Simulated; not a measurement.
# In2Ca4Al2, r2SCAN: a self-consistent calculation at fixed positions

Program: an electronic-structure code (development build), plane waves with its own PAW datasets. The cell is a known structure type with other elements put in, at an estimated volume, with no exact symmetry. It was generated, and needn't be a real material.

## Input

Lengths are in Å, energies in eV and positions fractional. Keys for the starting density, mixing and convergence are left out.

```yaml
crystal:
  lattice:
    - [3.70370269, 0.02156418, 0.06923885]
    - [1.79017335, -10.38912307, 0.18528818]
    - [-0.09740822, 0.07411163, -5.10729055]
  atoms:
    - { symbol: In, position: [0.021117, 0.92185, 0.744502] }
    - { symbol: In, position: [0.97425, 0.087632, 0.243192] }
    - { symbol: Ca, position: [0.219017, 0.561766, 0.739923] }
    - { symbol: Ca, position: [0.761145, 0.434612, 0.244487] }
    - { symbol: Al, position: [0.812711, 0.395422, 0.761624] }
    - { symbol: Al, position: [0.200822, 0.598709, 0.250964] }
    - { symbol: Ca, position: [0.386008, 0.239393, 0.750497] }
    - { symbol: Ca, position: [0.627177, 0.758231, 0.249197] }
kpoints:
  mp_grid: { grid: [5, 2, 4], shift: [0.5, 0.0, 0.0] }
magnetization:
  spin_polarized: false
scf:
  occupations: { method: fermi_dirac, width: 0.0376 }
  lower_state_search: "off"
hamiltonian:
  pseudopotentials: { kind: paw }
  xc: r2scan
basis:
  ecutwfc: 500
```

## Result

- Free energy: -19583.6652 eV per cell, -2447.9582 eV per atom (its zero depends on the PAW datasets)
- Energy extrapolated to zero smearing: -19583.6537 eV per cell
- Valence electrons: 72
- k-points at the start of the run: 22
- Spin: not polarised

Electrons near each atom are the smooth valence density's integral over a sphere (radii in Å: In 1.40, Ca 1.40, Al 1.40). The spheres may overlap, only waves up to 11 Å⁻¹ are summed, and the values aren't ionic charges.

| Atom | Electrons |
|---|---|
| In 1 | 11.36 |
| In 2 | 11.36 |
| Ca 3 | 8.90 |
| Ca 4 | 8.91 |
| Al 5 | 2.54 |
| Al 6 | 2.54 |
| Ca 7 | 8.67 |
| Ca 8 | 8.64 |

Long-wave Fourier components of the smooth valence density, as its integral over the cell times exp(-iG·r), in electrons:

| h k l | d, Å | Re | Im |
|---|---|---|---|
| 0 1 0 | 10.396 | 0.85 | -0.91 |
| 0 2 0 | 5.198 | 7.27 | -0.58 |
| 0 0 1 | 5.103 | 0.05 | -0.01 |
| 0 1 -1 | 4.635 | -0.78 | -1.16 |
| 0 1 1 | 4.529 | 1.07 | -0.35 |
| 0 2 -1 | 3.696 | 6.33 | -1.10 |
| 1 0 0 | 3.652 | 10.6 | 0.71 |
| 1 1 0 | 3.636 | 11.0 | 0.30 |
| 0 2 1 | 3.589 | -6.44 | 0.99 |
| 0 3 0 | 3.465 | -6.08 | -0.17 |
| 1 -1 0 | 3.282 | 13.1 | -0.01 |
| 1 2 0 | 3.248 | 9.15 | -1.25 |
| 1 1 -1 | 3.023 | 23.2 | -0.33 |
| 1 0 -1 | 3.016 | -20.1 | 0.24 |

This state isn't known to be the ground state.
